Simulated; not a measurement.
# EuIn2As2, r2SCAN: a self-consistent calculation at fixed positions

Program: an electronic-structure code (development build), plane waves with its own PAW datasets. The cell is strained, with displaced atoms. It was generated, and needn't be a real material.

## Input

Lengths are in Å, energies in eV and positions fractional. Keys for the starting density, mixing and convergence are left out.

```yaml
crystal:
  lattice:
    - [2.127329, 3.669292, -0.008668]
    - [-2.132637, 3.672356, -0.005254]
    - [-0.005361, -2.464005, 8.905128]
  atoms:
    - { symbol: Eu, position: [0.516462, 0.509233, 0.481181] }
    - { symbol: In, position: [0.667183, 0.712076, 0.145427] }
    - { symbol: In, position: [0.282011, 0.384795, 0.891357] }
    - { symbol: As, position: [0.054351, 0.100254, 0.246962] }
    - { symbol: As, position: [0.932019, 0.929915, 0.726628] }
kpoints:
  mp_grid: { grid: [5, 5, 2], shift: [0.5, 0.5, 0.5] }
magnetization:
  spin_polarized: true
scf:
  occupations: { method: fermi_dirac }
hamiltonian:
  pseudopotentials: { kind: paw }
  xc: r2scan
basis:
  ecutwfc: 500
```

## Result

- Free energy: -29735.6668 eV per cell, -5947.1334 eV per atom (its zero depends on the PAW datasets)
- Energy extrapolated to zero smearing: -29735.6090 eV per cell
- Valence electrons: 73
- k-points at the start of the run: 25
- Spin: collinear
- Total spin moment of the cell: about 6.9 μB

Electrons near each atom are the smooth valence density's integral over a sphere (radii in Å: Eu 1.40, In 1.40, As 1.40). The spheres may overlap, only waves up to 11 Å⁻¹ are summed, and the values aren't ionic charges. The spin moments are the program's own, from other spheres that don't overlap.

| Atom | Electrons | Spin moment, μB |
|---|---|---|
| Eu 1 | 14.74 | 6.80 |
| In 2 | 11.52 | 0.01 |
| In 3 | 11.35 | 0.00 |
| As 4 | 14.24 | -0.03 |
| As 5 | 14.02 | -0.04 |

Long-wave Fourier components of the smooth valence density, as the integral over the cell of the density times exp(-iG·r), in electrons:

| h k l | d, Å | Re | Im |
|---|---|---|---|
| 0 0 1 | 8.900 | -0.60 | -3.84 |
| 0 0 2 | 4.450 | -12.3 | -0.97 |
| 0 1 0 | 3.652 | -0.41 | 1.50 |
| 1 0 0 | 3.646 | 3.73 | 1.08 |
| 1 1 -1 | 3.639 | 8.47 | 0.75 |
| 0 1 -1 | 3.554 | 4.42 | -0.59 |
| 1 0 -1 | 3.553 | 2.61 | -6.96 |
| 1 1 0 | 3.536 | 14.0 | -0.99 |
| 0 1 1 | 3.227 | 1.95 | -0.89 |
| 1 1 -2 | 3.222 | 7.73 | 0.34 |
| 1 0 1 | 3.220 | 7.88 | -0.74 |
| 1 0 -2 | 3.036 | -41.9 | 0.30 |
| 0 1 -2 | 3.035 | -40.3 | 8.60 |
| 1 1 1 | 3.020 | -41.3 | 3.75 |

This state isn't known to be the ground state.
